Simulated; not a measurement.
# Pb3La, r2SCAN: a self-consistent calculation at fixed positions

Program: an electronic-structure code (development build), plane waves with its own PAW datasets. The cell is a known structure type with other elements put in, at an estimated volume. It was generated, and needn't be a real material.

## Input

Lengths are in Å, energies in eV and positions fractional. Keys for the starting density, mixing and convergence are left out.

```yaml
crystal:
  lattice:
    - [4.879482, 0.0, 0.0]
    - [0.0, 4.879482, 0.0]
    - [0.0, 0.0, 4.879482]
  atoms:
    - { symbol: Pb, position: [0.0, 0.5, 0.5] }
    - { symbol: Pb, position: [0.5, 0.0, 0.5] }
    - { symbol: Pb, position: [0.5, 0.5, 0.0] }
    - { symbol: La, position: [0.0, 0.0, 0.0] }
kpoints:
  mp_grid: { grid: [4, 4, 4], shift: [0.0, 0.0, 0.0] }
magnetization:
  spin_polarized: false
scf:
  occupations: { method: cold, width: 0.2344 }
  lower_state_search: "off"
hamiltonian:
  pseudopotentials: { kind: paw }
  xc: r2scan
basis:
  ecutwfc: 500
```

## Result

- Free energy: -42029.2772 eV per cell, -10507.3193 eV per atom (its zero depends on the PAW datasets)
- Energy extrapolated to zero smearing: -42029.2656 eV per cell
- Valence electrons: 53
- k-points at the start of the run: 10
- Spin: not polarised

Electrons near each atom are the smooth valence density's integral over a sphere (radii in Å: Pb 1.40, La 1.40). The spheres may overlap, only waves up to 11 Å⁻¹ are summed, and the values aren't ionic charges.

| Atom | Electrons |
|---|---|
| Pb 1 | 12.08 |
| Pb 2 | 12.08 |
| Pb 3 | 12.08 |
| La 4 | 8.20 |

Long-wave Fourier components of the smooth valence density, as its integral over the cell times exp(-iG·r), in electrons:

| h k l | d, Å | Re | Im |
|---|---|---|---|
| 0 0 1 | 4.880 | -3.62 | 0.00 |
| 0 1 0 | 4.880 | -3.62 | 0.00 |
| 1 0 0 | 4.880 | -3.62 | 0.00 |
| 0 1 1 | 3.450 | -3.74 | 0.00 |
| 0 1 -1 | 3.450 | -3.74 | 0.00 |
| 1 0 1 | 3.450 | -3.74 | 0.00 |
| 1 0 -1 | 3.450 | -3.74 | 0.00 |
| 1 1 0 | 3.450 | -3.74 | 0.00 |
| 1 -1 0 | 3.450 | -3.74 | 0.00 |
| 1 1 1 | 2.817 | 24.5 | 0.00 |
| 1 1 -1 | 2.817 | 24.5 | 0.00 |
| 1 -1 1 | 2.817 | 24.5 | 0.00 |
| 1 -1 -1 | 2.817 | 24.5 | 0.00 |
| 0 0 2 | 2.440 | 20.0 | 0.00 |

This state isn't known to be the ground state.
